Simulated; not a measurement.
# Si2Co3Hf, PBE: a self-consistent calculation at fixed positions

Program: an electronic-structure code (development build), plane waves with its own PAW datasets. The cell is a known structure type with other elements put in, then strained and with its atoms displaced. It was generated, and needn't be a real material.

## Input

Lengths are in Å, energies in eV and positions fractional. Keys for the starting density, mixing and convergence are left out.

```yaml
crystal:
  lattice:
    - [2.649893, 4.725421, 0.083764]
    - [-2.512936, 4.646349, 0.050001]
    - [0.021178, 0.048444, 3.122431]
  atoms:
    - { symbol: Si, position: [0.291281, 0.352788, 0.091915] }
    - { symbol: Si, position: [0.640357, 0.678614, 0.973492] }
    - { symbol: Co, position: [0.550053, 0.486391, 0.48988] }
    - { symbol: Co, position: [0.532711, 0.072092, 0.584559] }
    - { symbol: Co, position: [0.003941, 0.470959, 0.526339] }
    - { symbol: Hf, position: [0.98437, 0.98616, 0.996666] }
kpoints:
  mp_grid: { grid: [4, 4, 6], shift: [0.5, 0.0, 0.0] }
magnetization:
  spin_polarized: false
scf:
  occupations: { method: fermi_dirac }
  lower_state_search: "off"
hamiltonian:
  pseudopotentials: { kind: paw }
  xc: pbe
basis:
  ecutwfc: 420
```

## Result

- Free energy: -32371.5318 eV per cell, -5395.2553 eV per atom (its zero depends on the PAW datasets)
- Energy extrapolated to zero smearing: -32371.4409 eV per cell
- Valence electrons: 85
- k-points at the start of the run: 48
- Spin: not polarised

Electrons near each atom are the smooth valence density's integral over a sphere (radii in Å: Si 1.40, Co 1.39, Hf 1.40). The spheres may overlap, only waves up to 11 Å⁻¹ are summed, and the values aren't ionic charges.

| Atom | Electrons |
|---|---|
| Si 1 | 5.17 |
| Si 2 | 4.55 |
| Co 3 | 17.60 |
| Co 4 | 17.68 |
| Co 5 | 17.68 |
| Hf 6 | 23.93 |

Long-wave Fourier components of the smooth valence density, as its integral over the cell times exp(-iG·r), in electrons:

| h k l | d, Å | Re | Im |
|---|---|---|---|
| 1 1 0 | 4.683 | 6.69 | 7.08 |
| 1 0 0 | 4.578 | 5.42 | 8.91 |
| 0 1 0 | 4.464 | 2.83 | -8.38 |
| 0 0 1 | 3.121 | -16.8 | 7.76 |
| 2 1 0 | 2.707 | 2.60 | 0.72 |
| 1 2 0 | 2.637 | 10.9 | 20.6 |
| 1 1 1 | 2.633 | 19.7 | -5.81 |
| 1 0 1 | 2.610 | 22.9 | -6.69 |
| 1 -1 0 | 2.580 | 4.80 | -4.37 |
| 1 1 -1 | 2.562 | 25.6 | 7.80 |
| 0 1 1 | 2.562 | 30.9 | 13.6 |
| 0 1 -1 | 2.554 | 26.0 | 4.19 |
| 1 0 -1 | 2.549 | 25.4 | -0.97 |
| 2 2 0 | 2.341 | 35.7 | -7.00 |

This state isn't known to be the ground state.
